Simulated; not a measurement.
# O6W2, B3LYP5: a self-consistent calculation at fixed positions

Program: an electronic-structure code (development build), plane waves with its own PAW datasets. The cell is strained, with displaced atoms. It was generated, and needn't be a real material.

## Input

Lengths are in Å, energies in eV and positions fractional. Keys for the starting density, mixing and convergence are left out.

```yaml
crystal:
  lattice:
    - [5.65533053, -0.00088825, -0.00108708]
    - [-0.00088825, 5.65383635, 0.00266693]
    - [-0.00073248, 0.00179699, 3.80866148]
  atoms:
    - { symbol: O, position: [0.25333075, 0.25209245, 0.48197104] }
    - { symbol: O, position: [0.74988003, 0.74676371, 0.5142949] }
    - { symbol: W, position: [0.24507203, 0.25057605, 0.92621523] }
    - { symbol: W, position: [0.75435884, 0.75265133, 0.08470938] }
    - { symbol: O, position: [0.99616771, 0.99898965, 0.00526885] }
    - { symbol: O, position: [0.49883875, 0.99878495, 0.0074569] }
    - { symbol: O, position: [0.50068382, 0.50139832, 0.00155298] }
    - { symbol: O, position: [0.00155809, 0.48887858, 0.00677675] }
kpoints:
  mp_grid: { grid: [2, 2, 3], shift: [0, 0, 0] }
magnetization:
  spin_polarized: false
scf:
  occupations: { method: gaussian, width: 0.0735 }
hamiltonian:
  pseudopotentials: { kind: paw }
  xc: b3lyp5
basis:
  ecutwfc: 420
```

## Result

The hybrid ran on the mesh above. Its free energy and density were then corrected to a 3×3×5 mesh, by adding the change that a BLYP run showed between the two meshes.

- Free energy: -24190.9975 eV per cell, -3023.8747 eV per atom (its zero depends on the PAW datasets)
- Valence electrons: 64
- k-points at the start of the run: 8
- Spin: not polarised

Electrons near each atom are the smooth valence density's integral over a sphere (radii in Å: O 0.95, W 1.40). The spheres may overlap, only waves up to 11 Å⁻¹ are summed, and the values aren't ionic charges.

| Atom | Electrons |
|---|---|
| O 1 | 5.91 |
| O 2 | 5.98 |
| W 3 | 13.11 |
| W 4 | 13.26 |
| O 5 | 5.72 |
| O 6 | 5.69 |
| O 7 | 5.68 |
| O 8 | 5.72 |

Long-wave Fourier components of the smooth valence density, as its integral over the cell times exp(-iG·r), in electrons:

| h k l | d, Å | Re | Im |
|---|---|---|---|
| 1 0 0 | 5.655 | 0.47 | 0.05 |
| 0 1 0 | 5.654 | -0.04 | -0.29 |
| 1 -1 0 | 3.999 | 28.1 | 0.63 |
| 1 1 0 | 3.998 | -28.0 | -0.07 |
| 0 0 1 | 3.809 | 25.5 | -1.32 |
| 0 1 1 | 3.160 | 6.45 | -0.66 |
| 1 0 -1 | 3.160 | -5.74 | -0.10 |
| 1 0 1 | 3.159 | 6.68 | -0.26 |
| 0 1 -1 | 3.157 | -5.95 | -0.24 |
| 2 0 0 | 2.828 | -4.39 | 0.26 |
| 0 2 0 | 2.827 | -4.44 | 0.89 |
| 1 -1 -1 | 2.759 | 2.83 | 1.02 |
| 1 1 1 | 2.758 | -2.45 | 0.49 |
| 1 1 -1 | 2.757 | -2.91 | -0.88 |

This state isn't known to be the ground state.
